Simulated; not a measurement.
# B2Cl6, a composed functional: a self-consistent calculation at fixed positions

Program: an electronic-structure code (development build), plane waves with its own PAW datasets. The cell is a known structure type with other elements put in, at an estimated volume. It was generated, and needn't be a real material.

## Input

Lengths are in Å, energies in eV and positions fractional. Keys for the starting density, mixing and convergence are left out.

```yaml
crystal:
  lattice:
    - [6.035003, 0.0, 0.0]
    - [-3.017502, 5.226469, 0.0]
    - [0.0, 0.0, 6.35726]
  atoms:
    - { symbol: B, position: [0.3333, 0.6667, 0.25] }
    - { symbol: B, position: [0.6666, 0.3333, 0.75] }
    - { symbol: Cl, position: [0.0393, 0.357, 0.25] }
    - { symbol: Cl, position: [0.6823, 0.0393, 0.75] }
    - { symbol: Cl, position: [0.643, 0.6823, 0.25] }
    - { symbol: Cl, position: [0.9607, 0.643, 0.75] }
    - { symbol: Cl, position: [0.3177, 0.9607, 0.25] }
    - { symbol: Cl, position: [0.357, 0.3177, 0.75] }
kpoints:
  mp_grid: { grid: [4, 4, 3], shift: [0.0, 0.0, 0.5] }
magnetization:
  spin_polarized: false
scf:
  occupations: { method: fermi_dirac, width: 0.0498 }
  lower_state_search: "off"
hamiltonian:
  pseudopotentials: { kind: paw }
  xc: { exchange: r2scan, correlation: pbesol }
basis:
  ecutwfc: 500
```

## Result

- Free energy: -6841.9518 eV per cell, -855.2440 eV per atom (its zero depends on the PAW datasets)
- Energy extrapolated to zero smearing: -6841.9518 eV per cell
- Valence electrons: 48
- k-points at the start of the run: 20
- Spin: not polarised

Electrons near each atom are the smooth valence density's integral over a sphere (radii in Å: B 1.15, Cl 1.28). The spheres may overlap, only waves up to 11 Å⁻¹ are summed, and the values aren't ionic charges.

| Atom | Electrons |
|---|---|
| B 1 | 3.04 |
| B 2 | 3.04 |
| Cl 3 | 6.30 |
| Cl 4 | 6.30 |
| Cl 5 | 6.30 |
| Cl 6 | 6.30 |
| Cl 7 | 6.30 |
| Cl 8 | 6.30 |

Long-wave Fourier components of the smooth valence density, as its integral over the cell times exp(-iG·r), in electrons:

| h k l | d, Å | Re | Im |
|---|---|---|---|
| 0 1 0 | 5.226 | -2.79 | 0.00 |
| 1 -1 0 | 5.226 | -2.79 | 0.00 |
| 1 0 0 | 5.226 | -2.79 | 0.00 |
| 0 1 1 | 4.037 | 6.49 | 0.00 |
| 0 1 -1 | 4.037 | -6.49 | 0.00 |
| 1 -1 1 | 4.037 | 6.49 | 0.00 |
| 1 -1 -1 | 4.037 | -6.49 | 0.00 |
| 1 0 1 | 4.037 | -6.49 | 0.00 |
| 1 0 -1 | 4.037 | 6.49 | 0.00 |
| 0 0 2 | 3.179 | -25.0 | 0.00 |
| 1 -2 0 | 3.018 | -7.82 | 0.00 |
| 1 1 0 | 3.018 | -7.82 | 0.00 |
| 2 -1 0 | 3.018 | -7.82 | 0.00 |
| 1 -2 1 | 2.726 | -14.8 | 0.00 |

This state isn't known to be the ground state.
